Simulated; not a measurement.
# F6CoSn, PBE +U: a self-consistent calculation at fixed positions

Program: an electronic-structure code (development build), plane waves with its own PAW datasets. The cell is strained, with displaced atoms. It was generated, and needn't be a real material.

## Input

Lengths are in Å, energies in eV and positions fractional. Keys for the starting density, mixing and convergence are left out.

```yaml
crystal:
  lattice:
    - [5.336539, -0.071106, -0.235119]
    - [-2.729849, 4.750449, 0.092486]
    - [-0.168498, -3.169064, 4.597475]
  atoms:
    - { symbol: F, position: [0.460093, 0.280304, 0.273345] }
    - { symbol: F, position: [0.999793, 0.43019, 0.241004] }
    - { symbol: F, position: [0.854641, 0.875951, 0.285919] }
    - { symbol: F, position: [0.569113, 0.780792, 0.779204] }
    - { symbol: F, position: [0.040564, 0.549676, 0.761386] }
    - { symbol: F, position: [0.158332, 0.204323, 0.757904] }
    - { symbol: Co, position: [0.519261, 0.989563, 0.463248] }
    - { symbol: Sn, position: [0.940767, 0.015708, 0.000477] }
kpoints:
  mp_grid: { grid: [4, 5, 4], shift: [0.0, 0.5, 0.5] }
magnetization:
  spin_polarized: true
  magnetic_field: -27.53
scf:
  occupations: { method: fermi_dirac }
hamiltonian:
  pseudopotentials: { kind: paw }
  xc: pbe
  hubbard:
    projectors: all-electron-ortho-atomic
    sites: [{ species: Co, l: d, u_eff: 4.44 }]
basis:
  ecutwfc: 420
```

## Result

- Free energy: -15994.4405 eV per cell, -1999.3051 eV per atom (its zero depends on the PAW datasets)
- Energy extrapolated to zero smearing: -15994.4404 eV per cell
- Valence electrons: 73
- k-points at the start of the run: 40
- Spin: collinear
- Total spin moment of the cell: about -3.0 μB

Electrons near each atom are the smooth valence density's integral over a sphere (radii in Å: F 0.96, Co 1.39, Sn 1.40). The spheres may overlap, only waves up to 11 Å⁻¹ are summed, and the values aren't ionic charges. The spin moments are the program's own, from other spheres that don't overlap.

| Atom | Electrons | Spin moment, μB |
|---|---|---|
| F 1 | 6.60 | -0.02 |
| F 2 | 6.75 | -0.01 |
| F 3 | 6.66 | -0.02 |
| F 4 | 6.90 | -0.01 |
| F 5 | 6.57 | -0.03 |
| F 6 | 6.64 | 0.00 |
| Co 7 | 15.26 | -2.75 |
| Sn 8 | 13.32 | 0.00 |

Eigenvalues of the Hubbard occupation matrices (spin up; spin down):

- Co 7 3d: 0.01 0.05 0.07 1.00 1.00; 1.00 1.00 1.00 1.00 1.00

Long-wave Fourier components of the smooth valence density, as the integral over the cell of the density times exp(-iG·r), in electrons:

| h k l | d, Å | Re | Im |
|---|---|---|---|
| 0 0 1 | 4.567 | -3.54 | -3.18 |
| 1 -1 0 | 4.537 | -0.23 | 12.6 |
| 0 1 -1 | 4.475 | 1.47 | 2.64 |
| 1 0 0 | 4.238 | 3.37 | 4.47 |
| 1 0 -1 | 3.963 | 14.3 | -2.01 |
| 0 1 0 | 3.860 | 17.6 | -2.45 |
| 1 -1 1 | 3.743 | 10.6 | 4.88 |
| 1 -1 -1 | 2.867 | 24.3 | 1.85 |
| 0 1 -2 | 2.788 | 25.2 | -4.60 |
| 1 -2 1 | 2.738 | 7.12 | 2.57 |
| 1 1 -1 | 2.674 | 3.96 | 0.95 |
| 2 -1 0 | 2.659 | 6.11 | 6.11 |
| 1 0 1 | 2.639 | 24.2 | 3.14 |
| 1 0 -2 | 2.443 | -7.69 | 10.9 |

This state isn't known to be the ground state.
